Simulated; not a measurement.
# Pr3Ga3As3, PBE: a self-consistent calculation at fixed positions

Program: an electronic-structure code (development build), plane waves with its own PAW datasets. The cell is a known structure type with other elements put in, at an estimated volume. It was generated, and needn't be a real material.

## Input

Lengths are in Å, energies in eV and positions fractional. Keys for the starting density, mixing and convergence are left out.

```yaml
crystal:
  lattice:
    - [3.83012625, 6.63396877, 0.0]
    - [-3.83012625, 6.63396877, 0.0]
    - [0.0, 0.0, 4.64080796]
  atoms:
    - { symbol: Pr, position: [0.4232, 0.5768, 0.0], spin: 2.0 }
    - { symbol: Pr, position: [0.5768, 0.0, 0.0], spin: 2.0 }
    - { symbol: Pr, position: [0.0, 0.4232, 0.0], spin: 2.0 }
    - { symbol: Ga, position: [0.0, 0.0, 0.0] }
    - { symbol: Ga, position: [0.3333, 0.3334, 0.5] }
    - { symbol: Ga, position: [0.6667, 0.6666, 0.5] }
    - { symbol: As, position: [0.7567, 0.2433, 0.5] }
    - { symbol: As, position: [0.2433, 0.0, 0.5] }
    - { symbol: As, position: [0.0, 0.7567, 0.5] }
kpoints:
  mp_grid: { grid: [3, 3, 4], shift: [0.0, 0.0, 0.5] }
magnetization:
  spin_polarized: true
scf:
  occupations: { method: fermi_dirac, width: 0.0297 }
hamiltonian:
  pseudopotentials: { kind: paw }
  xc: pbe
basis:
  ecutwfc: 420
```

## Result

- Free energy: -46725.5300 eV per cell, -5191.7256 eV per atom (its zero depends on the PAW datasets)
- Energy extrapolated to zero smearing: -46725.4873 eV per cell
- Valence electrons: 123
- k-points at the start of the run: 18 (the crystal's symmetry wasn't imposed)
- Spin: collinear
- Total spin moment of the cell: about 7.4 μB

Electrons near each atom are the smooth valence density's integral over a sphere (radii in Å: Pr 1.40, Ga 1.40, As 1.40). The spheres may overlap, only waves up to 11 Å⁻¹ are summed, and the values aren't ionic charges. The spin moments are the program's own, from other spheres that don't overlap.

| Atom | Electrons | Spin moment, μB |
|---|---|---|
| Pr 1 | 10.40 | 2.30 |
| Pr 2 | 10.40 | 2.30 |
| Pr 3 | 10.40 | 2.30 |
| Ga 4 | 11.78 | 0.02 |
| Ga 5 | 11.90 | 0.01 |
| Ga 6 | 11.90 | 0.01 |
| As 7 | 13.81 | -0.02 |
| As 8 | 13.81 | -0.02 |
| As 9 | 13.81 | -0.02 |

Long-wave Fourier components of the smooth valence density, as its integral over the cell times exp(-iG·r), in electrons:

| h k l | d, Å | Re | Im |
|---|---|---|---|
| 0 1 0 | 6.634 | 6.52 | 0.00 |
| 1 0 0 | 6.634 | 6.53 | 0.00 |
| 1 1 0 | 6.634 | 6.53 | 0.00 |
| 0 0 1 | 4.641 | -22.1 | 0.00 |
| 1 -1 0 | 3.830 | 11.4 | -9.06 |
| 1 2 0 | 3.830 | 11.4 | -9.06 |
| 2 1 0 | 3.830 | 11.4 | 9.05 |
| 0 1 1 | 3.803 | 2.09 | 0.00 |
| 0 1 -1 | 3.803 | 2.08 | 0.00 |
| 1 0 1 | 3.803 | 2.08 | 0.00 |
| 1 0 -1 | 3.803 | 2.08 | 0.00 |
| 1 1 1 | 3.803 | 2.08 | 0.00 |
| 1 1 -1 | 3.803 | 2.08 | 0.00 |
| 0 2 0 | 3.317 | 2.92 | 0.00 |

This state isn't known to be the ground state. An open f shell has many self-consistent states, and a run often ends in a higher one.
